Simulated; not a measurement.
# Mn2O2, PBEsol +U with spin-orbit coupling: a self-consistent calculation at fixed positions

Program: an electronic-structure code (development build), plane waves with its own PAW datasets. The cell is strained, with displaced atoms. It was generated, and needn't be a real material.

## Input

Lengths are in Å, energies in eV and positions fractional. Keys for the starting density, mixing and convergence are left out.

```yaml
crystal:
  lattice:
    - [-2.2782, 4.454502, 2.141457]
    - [2.24305, -0.037633, 2.181573]
    - [2.254213, 2.239656, -0.048797]
  atoms:
    - { symbol: Mn, position: [0.995933, 0.967878, 0.98023], spin: 4.5, spin_axis: [-0.41861, 0.8185, 0.39348] }
    - { symbol: Mn, position: [0.488553, 0.563021, 0.960185], spin: 4.5, spin_axis: [-0.41861, 0.8185, 0.39348] }
    - { symbol: O, position: [0.241595, 0.768724, 0.518672] }
    - { symbol: O, position: [0.752026, 0.269826, 0.476128] }
kpoints:
  mp_grid: { grid: [4, 7, 7], shift: [0.0, 0.0, 0.0] }
magnetization:
  noncollinear: true
  spin_orbit: true
scf:
  occupations: { method: fermi_dirac }
hamiltonian:
  pseudopotentials: { kind: paw_fr }
  xc: pbesol
  hubbard:
    projectors: all-electron-ortho-atomic
    sites: [{ species: Mn, l: d, u_eff: 1.68 }]
basis:
  ecutwfc: 420
```

## Result

- Free energy: -8858.3686 eV per cell, -2214.5921 eV per atom (its zero depends on the PAW datasets)
- Energy extrapolated to zero smearing: -8858.3684 eV per cell
- Valence electrons: 42
- k-points at the start of the run: 196
- Spin: spinor wavefunctions
- Total spin moment of the cell: about (0.0, 0.0, 0.0) μB

Electrons near each atom are the smooth valence density's integral over a sphere (radii in Å: Mn 1.40, O 0.95). The spheres may overlap, only waves up to 11 Å⁻¹ are summed, and the values aren't ionic charges. The spin moments are the program's own, under a smooth weight round each atom that overlaps its neighbours', so an atom can show some of a neighbour's spin and they needn't add up to the total.

| Atom | Electrons | Spin moment (x, y, z), μB |
|---|---|---|
| Mn 1 | 14.27 | -1.73, 3.37, 1.62 |
| Mn 2 | 14.16 | 1.74, -3.38, -1.63 |
| O 3 | 5.66 | -0.01, 0.01, 0.01 |
| O 4 | 5.64 | -0.03, 0.05, 0.02 |

Eigenvalues of the Hubbard occupation matrices (spin and orbital together):

- Mn 1 3d: 0.05 0.05 0.05 0.11 0.13 0.98 0.99 0.99 0.99 0.99
- Mn 2 3d: 0.04 0.05 0.05 0.11 0.13 0.98 0.99 0.99 0.99 0.99

Long-wave Fourier components of the smooth valence density, as its integral over the cell times exp(-iG·r), in electrons:

| h k l | d, Å | Re | Im |
|---|---|---|---|
| 1 0 0 | 5.126 | 0.40 | -0.58 |
| 1 0 1 | 2.725 | 1.25 | -1.60 |
| 0 1 1 | 2.694 | -1.48 | 4.62 |
| 0 1 0 | 2.673 | 0.52 | 5.65 |
| 0 0 1 | 2.612 | 10.5 | 3.40 |
| 1 -1 0 | 2.595 | 9.72 | 1.46 |
| 2 0 0 | 2.563 | 10.7 | 1.50 |
| 1 1 1 | 2.536 | 10.1 | 3.19 |
| 1 -1 -1 | 2.257 | 23.2 | 0.18 |
| 2 0 1 | 2.242 | 23.0 | 5.10 |
| 1 1 0 | 2.195 | 22.6 | -1.45 |
| 2 -1 0 | 2.071 | 0.65 | -5.29 |
| 1 0 -1 | 2.065 | -0.95 | 0.62 |
| 2 1 1 | 2.003 | -0.14 | 2.80 |

This state isn't known to be the ground state.
